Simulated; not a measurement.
# Li2TlMg, PBEsol: a self-consistent calculation at fixed positions

Program: an electronic-structure code (development build), plane waves with its own PAW datasets. The cell is strained, with displaced atoms. It was generated, and needn't be a real material.

## Input

Lengths are in Å, energies in eV and positions fractional. Keys for the starting density, mixing and convergence are left out.

```yaml
crystal:
  lattice:
    - [0.059664, 3.302317, 3.448696]
    - [3.391101, 0.095101, 3.413258]
    - [3.426621, 3.3024, 0.059581]
  atoms:
    - { symbol: Li, position: [0.239531, 0.246085, 0.258901] }
    - { symbol: Li, position: [0.755914, 0.76043, 0.734012] }
    - { symbol: Tl, position: [0.499409, 0.494257, 0.505686] }
    - { symbol: Mg, position: [0.010789, 0.984601, 0.002704] }
kpoints:
  mp_grid: { grid: [5, 5, 5], shift: [0.0, 0.5, 0.5] }
magnetization:
  spin_polarized: false
scf:
  occupations: { method: fermi_dirac }
  lower_state_search: "off"
hamiltonian:
  pseudopotentials: { kind: paw }
  xc: pbesol
basis:
  ecutwfc: 420
```

## Result

- Free energy: -13614.6082 eV per cell, -3403.6521 eV per atom (its zero depends on the PAW datasets)
- Energy extrapolated to zero smearing: -13614.5857 eV per cell
- Valence electrons: 29
- k-points at the start of the run: 63
- Spin: not polarised

Electrons near each atom are the smooth valence density's integral over a sphere (radii in Å: Li 1.40, Tl 1.40, Mg 1.40). The spheres may overlap, only waves up to 11 Å⁻¹ are summed, and the values aren't ionic charges.

| Atom | Electrons |
|---|---|
| Li 1 | 2.75 |
| Li 2 | 2.76 |
| Tl 3 | 11.37 |
| Mg 4 | 8.84 |

Long-wave Fourier components of the smooth valence density, as its integral over the cell times exp(-iG·r), in electrons:

| h k l | d, Å | Re | Im |
|---|---|---|---|
| 1 1 1 | 3.944 | -1.05 | 0.06 |
| 0 0 1 | 3.851 | -1.21 | 0.17 |
| 1 0 0 | 3.850 | -0.68 | -0.56 |
| 0 1 0 | 3.794 | -0.66 | 0.44 |
| 1 1 0 | 3.400 | 11.3 | 0.55 |
| 0 1 1 | 3.378 | 11.2 | 0.59 |
| 1 0 1 | 3.253 | 10.9 | -1.01 |
| 1 2 1 | 2.404 | 14.7 | 0.88 |
| 1 0 -1 | 2.389 | 14.6 | -0.15 |
| 2 1 1 | 2.385 | 14.6 | -0.22 |
| 1 1 2 | 2.377 | 14.6 | -0.07 |
| 0 1 -1 | 2.318 | 14.2 | 0.92 |
| 1 -1 0 | 2.310 | 14.1 | -1.07 |
| 2 2 1 | 2.067 | 2.25 | 0.07 |

This state isn't known to be the ground state.
